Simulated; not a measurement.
# MgSb, LDA: a self-consistent calculation at fixed positions

Program: an electronic-structure code (development build), plane waves with its own PAW datasets. The cell is a known structure type with other elements put in, at an estimated volume. It was generated, and needn't be a real material.

## Input

Lengths are in Å, energies in eV and positions fractional. Keys for the starting density, mixing and convergence are left out.

```yaml
crystal:
  lattice:
    - [0.0, 2.860605, 2.860605]
    - [2.860605, 0.0, 2.860605]
    - [2.860605, 2.860605, 0.0]
  atoms:
    - { symbol: Mg, position: [0.0, 0.0, 0.0] }
    - { symbol: Sb, position: [0.5, 0.5, 0.5] }
kpoints:
  mp_grid: { grid: [5, 5, 5], shift: [0.0, 0.0, 0.0] }
magnetization:
  spin_polarized: false
scf:
  occupations: { method: tetrahedron }
  lower_state_search: "off"
hamiltonian:
  pseudopotentials: { kind: paw }
  xc: lda
basis:
  ecutwfc: 420
```

## Result

- Free energy: -8237.8002 eV per cell, -4118.9001 eV per atom (its zero depends on the PAW datasets)
- Valence electrons: 25
- k-points at the start of the run: 10
- Spin: not polarised

Electrons near each atom are the smooth valence density's integral over a sphere (radii in Å: Mg 1.40, Sb 1.40). The spheres may overlap, only waves up to 11 Å⁻¹ are summed, and the values aren't ionic charges.

| Atom | Electrons |
|---|---|
| Mg 1 | 9.01 |
| Sb 2 | 13.21 |

Long-wave Fourier components of the smooth valence density, as its integral over the cell times exp(-iG·r), in electrons:

| h k l | d, Å | Re | Im |
|---|---|---|---|
| 0 1 0 | 3.303 | -2.24 | 0.00 |
| 1 0 0 | 3.303 | -2.24 | 0.00 |
| 0 0 1 | 3.303 | -2.24 | 0.00 |
| 1 1 1 | 3.303 | -2.24 | 0.00 |
| 0 1 1 | 2.861 | 15.4 | 0.00 |
| 1 0 1 | 2.861 | 15.4 | 0.00 |
| 1 1 0 | 2.861 | 15.4 | 0.00 |
| 0 1 -1 | 2.023 | 11.7 | 0.00 |
| 1 0 -1 | 2.023 | 11.7 | 0.00 |
| 1 1 2 | 2.023 | 11.7 | 0.00 |
| 1 2 1 | 2.023 | 11.7 | 0.00 |
| 1 -1 0 | 2.023 | 11.7 | 0.00 |
| 2 1 1 | 2.023 | 11.7 | 0.00 |
| 0 1 2 | 1.725 | 0.40 | 0.00 |

This state isn't known to be the ground state.
